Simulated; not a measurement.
# CrCaF6, PBE: a self-consistent calculation at fixed positions

Program: an electronic-structure code (development build), plane waves with its own PAW datasets. The cell is a slab in vacuum. It was generated, and needn't be a real material.

## Input

Lengths are in Å, energies in eV and positions fractional. Keys for the starting density, mixing and convergence are left out.

```yaml
crystal:
  lattice:
    - [5.40444, 0.0, 0.0]
    - [2.766514, -4.620613, 0.0]
    - [0.0, 0.0, 13.352131]
  atoms:
    - { symbol: Cr, position: [0.953916, 0.941231, 0.044196] }
    - { symbol: Ca, position: [0.299411, 0.245975, 0.213936] }
    - { symbol: F, position: [0.39573, 0.843621, 0.305713] }
    - { symbol: F, position: [0.926206, 0.569994, 0.328737] }
    - { symbol: F, position: [0.611372, 0.337213, 0.331082] }
    - { symbol: F, position: [0.223338, 0.647306, 0.112193] }
    - { symbol: F, position: [0.662318, 0.924681, 0.131466] }
    - { symbol: F, position: [0.017669, 0.228482, 0.130292] }
kpoints:
  mp_grid: { grid: [4, 4, 1], shift: [0.0, 0.0, 0.0] }
magnetization:
  spin_polarized: false
scf:
  occupations: { method: fermi_dirac }
  lower_state_search: "off"
hamiltonian:
  pseudopotentials: { kind: paw }
  xc: pbe
basis:
  ecutwfc: 420
```

## Result

- Free energy: -10039.4856 eV per cell, -1254.9357 eV per atom (its zero depends on the PAW datasets)
- Energy extrapolated to zero smearing: -10039.1284 eV per cell
- Valence electrons: 66
- k-points at the start of the run: 10
- Spin: not polarised

Electrons near each atom are the smooth valence density's integral over a sphere (radii in Å: Cr 1.40, Ca 1.40, F 0.96). The spheres may overlap, only waves up to 11 Å⁻¹ are summed, and the values aren't ionic charges.

| Atom | Electrons |
|---|---|
| Cr 1 | 13.44 |
| Ca 2 | 8.76 |
| F 3 | 6.47 |
| F 4 | 6.44 |
| F 5 | 6.42 |
| F 6 | 6.71 |
| F 7 | 6.66 |
| F 8 | 6.70 |

Long-wave Fourier components of the smooth valence density, as its integral over the cell times exp(-iG·r), in electrons:

| h k l | d, Å | Re | Im |
|---|---|---|---|
| 0 0 1 | 13.352 | 20.4 | -46.6 |
| 0 0 2 | 6.676 | -9.36 | -14.7 |
| 1 1 0 | 4.693 | 1.00 | 6.01 |
| 1 0 0 | 4.637 | 8.46 | -2.25 |
| 0 1 0 | 4.621 | 7.90 | 1.06 |
| 0 0 3 | 4.451 | 7.63 | -12.2 |
| 1 1 1 | 4.428 | 6.76 | 14.9 |
| 1 1 -1 | 4.428 | 6.24 | 4.32 |
| 1 0 1 | 4.380 | 10.0 | -1.80 |
| 1 0 -1 | 4.380 | 17.8 | -2.35 |
| 0 1 1 | 4.367 | 12.1 | 2.51 |
| 0 1 -1 | 4.367 | 17.0 | 4.08 |
| 1 1 2 | 3.840 | 21.8 | 7.79 |
| 1 1 -2 | 3.840 | 5.90 | 8.86 |

This state isn't known to be the ground state.
